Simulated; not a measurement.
# Ge3Rh3N3, PBE: a self-consistent calculation at fixed positions

Program: an electronic-structure code (development build), plane waves with its own PAW datasets. The cell is a known structure type with other elements put in, at an estimated volume. It was generated, and needn't be a real material.

## Input

Lengths are in Å, energies in eV and positions fractional. Keys for the starting density, mixing and convergence are left out.

```yaml
crystal:
  lattice:
    - [3.202382, 5.546687, 0.0]
    - [-3.202382, 5.546687, 0.0]
    - [0.0, 0.0, 3.201109]
  atoms:
    - { symbol: Ge, position: [0.73784, 0.26216, 0.5] }
    - { symbol: Ge, position: [0.26216, 0.0, 0.5] }
    - { symbol: Ge, position: [0.0, 0.73784, 0.5] }
    - { symbol: Rh, position: [0.0, 0.0, 0.0] }
    - { symbol: "N", position: [0.40395, 0.59605, 0.0] }
    - { symbol: "N", position: [0.59605, 0.0, 0.0] }
    - { symbol: "N", position: [0.0, 0.40395, 0.0] }
    - { symbol: Rh, position: [0.3333, 0.3334, 0.5] }
    - { symbol: Rh, position: [0.6667, 0.6666, 0.5] }
kpoints:
  mp_grid: { grid: [3, 3, 6], shift: [0.0, 0.0, 0.0] }
magnetization:
  spin_polarized: false
scf:
  occupations: { method: fermi_dirac, width: 0.0132 }
  lower_state_search: "off"
hamiltonian:
  pseudopotentials: { kind: paw }
  xc: pbe
basis:
  ecutwfc: 420
```

## Result

- Free energy: -33235.8468 eV per cell, -3692.8719 eV per atom (its zero depends on the PAW datasets)
- Energy extrapolated to zero smearing: -33235.8456 eV per cell
- Valence electrons: 108
- k-points at the start of the run: 16
- Spin: not polarised

Electrons near each atom are the smooth valence density's integral over a sphere (radii in Å: Ge 1.40, Rh 1.40, N 1.02). The spheres may overlap, only waves up to 11 Å⁻¹ are summed, and the values aren't ionic charges.

| Atom | Electrons |
|---|---|
| Ge 1 | 13.46 |
| Ge 2 | 13.46 |
| Ge 3 | 13.46 |
| Rh 4 | 17.03 |
| N 5 | 4.42 |
| N 6 | 4.42 |
| N 7 | 4.42 |
| Rh 8 | 16.22 |
| Rh 9 | 16.22 |

Long-wave Fourier components of the smooth valence density, as its integral over the cell times exp(-iG·r), in electrons:

| h k l | d, Å | Re | Im |
|---|---|---|---|
| 0 1 0 | 5.547 | 7.51 | 0.00 |
| 1 0 0 | 5.547 | 7.53 | 0.00 |
| 1 1 0 | 5.547 | 7.53 | 0.00 |
| 1 2 0 | 3.202 | 17.9 | -14.2 |
| 1 -1 0 | 3.202 | 17.9 | -14.2 |
| 2 1 0 | 3.202 | 17.9 | 14.2 |
| 0 0 1 | 3.201 | -30.7 | 0.00 |
| 0 2 0 | 2.773 | -3.64 | 0.00 |
| 2 0 0 | 2.773 | -3.66 | 0.00 |
| 2 2 0 | 2.773 | -3.66 | 0.00 |
| 0 1 1 | 2.772 | 10.2 | 0.00 |
| 0 1 -1 | 2.772 | 10.2 | 0.00 |
| 1 0 1 | 2.772 | 10.2 | 0.00 |
| 1 0 -1 | 2.772 | 10.2 | 0.00 |

This state isn't known to be the ground state.
